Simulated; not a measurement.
# Cd2Cr4S8, PBEsol: a self-consistent calculation at fixed positions

Program: an electronic-structure code (development build), plane waves with its own PAW datasets. The cell is a known structure type with other elements put in, then strained and with its atoms displaced. It was generated, and needn't be a real material.

## Input

Lengths are in Å, energies in eV and positions fractional. Keys for the starting density, mixing and convergence are left out.

```yaml
crystal:
  lattice:
    - [-0.000884, 5.047028, 5.059469]
    - [5.042107, 0.003475, 5.05511]
    - [5.045811, 5.046374, -0.000229]
  atoms:
    - { symbol: Cd, position: [0.02739, 0.992365, 0.994567] }
    - { symbol: Cd, position: [0.230907, 0.220263, 0.279961] }
    - { symbol: Cr, position: [0.641747, 0.596066, 0.639746] }
    - { symbol: Cr, position: [0.144896, 0.609822, 0.627565] }
    - { symbol: Cr, position: [0.617416, 0.597348, 0.133473] }
    - { symbol: Cr, position: [0.594771, 0.177905, 0.607983] }
    - { symbol: S, position: [0.411348, 0.388209, 0.402511] }
    - { symbol: S, position: [0.406366, 0.88196, 0.86302] }
    - { symbol: S, position: [0.377285, 0.370505, 0.829235] }
    - { symbol: S, position: [0.847714, 0.433924, 0.881214] }
    - { symbol: S, position: [0.844739, 0.349062, 0.39167] }
    - { symbol: S, position: [0.871426, 0.847973, 0.868413] }
    - { symbol: S, position: [0.384189, 0.855507, 0.382287] }
    - { symbol: S, position: [0.891202, 0.837048, 0.390958] }
kpoints:
  mp_grid: { grid: [3, 3, 3], shift: [0.5, 0.5, 0.0] }
magnetization:
  spin_polarized: false
scf:
  occupations: { method: fermi_dirac }
  lower_state_search: "off"
hamiltonian:
  pseudopotentials: { kind: paw }
  xc: pbesol
basis:
  ecutwfc: 420
```

## Result

- Free energy: -36846.0762 eV per cell, -2631.8626 eV per atom (its zero depends on the PAW datasets)
- Energy extrapolated to zero smearing: -36845.7188 eV per cell
- Valence electrons: 144
- k-points at the start of the run: 14
- Spin: not polarised

Electrons near each atom are the smooth valence density's integral over a sphere (radii in Å: Cd 1.40, Cr 1.40, S 1.32). The spheres may overlap, only waves up to 11 Å⁻¹ are summed, and the values aren't ionic charges.

| Atom | Electrons |
|---|---|
| Cd 1 | 19.09 |
| Cd 2 | 19.13 |
| Cr 3 | 13.23 |
| Cr 4 | 13.65 |
| Cr 5 | 13.78 |
| Cr 6 | 14.25 |
| S 7 | 5.89 |
| S 8 | 5.47 |
| S 9 | 5.61 |
| S 10 | 5.56 |
| S 11 | 5.60 |
| S 12 | 5.28 |
| S 13 | 5.53 |
| S 14 | 5.35 |

Long-wave Fourier components of the smooth valence density, as its integral over the cell times exp(-iG·r), in electrons:

| h k l | d, Å | Re | Im |
|---|---|---|---|
| 1 0 0 | 5.832 | -2.59 | -2.77 |
| 0 0 1 | 5.831 | -6.19 | 2.79 |
| 1 1 1 | 5.831 | -6.65 | -7.61 |
| 0 1 0 | 5.825 | -5.75 | -2.89 |
| 1 1 0 | 5.057 | 5.97 | -6.82 |
| 1 0 1 | 5.045 | 4.27 | -0.64 |
| 0 1 1 | 5.044 | 3.54 | 1.53 |
| 2 1 1 | 3.573 | 29.9 | 8.04 |
| 1 0 -1 | 3.573 | 29.0 | 3.63 |
| 0 1 -1 | 3.570 | 29.7 | 13.2 |
| 1 2 1 | 3.570 | 29.9 | 14.5 |
| 1 1 2 | 3.568 | 30.9 | -3.19 |
| 1 -1 0 | 3.566 | 30.6 | -14.4 |
| 2 1 0 | 3.050 | 20.1 | 22.2 |

This state isn't known to be the ground state.
